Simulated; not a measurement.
# Br4S4, PBE: a self-consistent calculation at fixed positions

Program: an electronic-structure code (development build), plane waves with its own PAW datasets. The cell is strained, with displaced atoms. It was generated, and needn't be a real material.

## Input

Lengths are in Å, energies in eV and positions fractional. Keys for the starting density, mixing and convergence are left out.

```yaml
crystal:
  lattice:
    - [-13.927652, 0.401063, 0.138383]
    - [0.074003, -3.227426, 2.463266]
    - [-0.127807, 3.445836, 2.745929]
  atoms:
    - { symbol: Br, position: [0.835064, 0.928632, 0.075161] }
    - { symbol: Br, position: [0.160482, 0.059374, 0.945917] }
    - { symbol: Br, position: [0.664817, 0.453105, 0.579584] }
    - { symbol: Br, position: [0.33374, 0.55407, 0.41965] }
    - { symbol: S, position: [0.951487, 0.18956, 0.402266] }
    - { symbol: S, position: [0.049944, 0.407407, 0.183155] }
    - { symbol: S, position: [0.550159, 0.69322, 0.918707] }
    - { symbol: S, position: [0.45158, 0.908062, 0.694364] }
kpoints:
  mp_grid: { grid: [2, 5, 4], shift: [0.0, 0.0, 0.0] }
magnetization:
  spin_polarized: false
scf:
  occupations: { method: fermi_dirac }
  lower_state_search: "off"
hamiltonian:
  pseudopotentials: { kind: paw }
  xc: pbe
basis:
  ecutwfc: 420
```

## Result

- Free energy: -14740.8212 eV per cell, -1842.6026 eV per atom (its zero depends on the PAW datasets)
- Energy extrapolated to zero smearing: -14740.8210 eV per cell
- Valence electrons: 52
- k-points at the start of the run: 22
- Spin: not polarised

Electrons near each atom are the smooth valence density's integral over a sphere (radii in Å: Br 1.40, S 1.32). The spheres may overlap, only waves up to 11 Å⁻¹ are summed, and the values aren't ionic charges.

| Atom | Electrons |
|---|---|
| Br 1 | 6.03 |
| Br 2 | 6.11 |
| Br 3 | 6.07 |
| Br 4 | 5.99 |
| S 5 | 5.46 |
| S 6 | 5.56 |
| S 7 | 5.34 |
| S 8 | 5.25 |

Long-wave Fourier components of the smooth valence density, as its integral over the cell times exp(-iG·r), in electrons:

| h k l | d, Å | Re | Im |
|---|---|---|---|
| 1 0 0 | 13.908 | 0.20 | 0.08 |
| 2 0 0 | 6.954 | 5.36 | -0.30 |
| 3 0 0 | 4.636 | 0.05 | -0.26 |
| 0 0 1 | 4.269 | 0.80 | -0.82 |
| 1 0 1 | 4.141 | 3.96 | -10.7 |
| 1 0 -1 | 4.024 | 5.02 | 10.2 |
| 0 1 0 | 3.937 | -0.16 | 0.47 |
| 1 -1 0 | 3.810 | 5.00 | 9.59 |
| 1 1 0 | 3.767 | 3.67 | -9.52 |
| 2 0 1 | 3.723 | 4.80 | -4.68 |
| 2 0 -1 | 3.559 | -3.84 | -4.69 |
| 4 0 0 | 3.477 | -3.80 | -0.42 |
| 2 -1 0 | 3.458 | 3.43 | 4.30 |
| 2 1 0 | 3.395 | -2.56 | 3.63 |

This state isn't known to be the ground state.
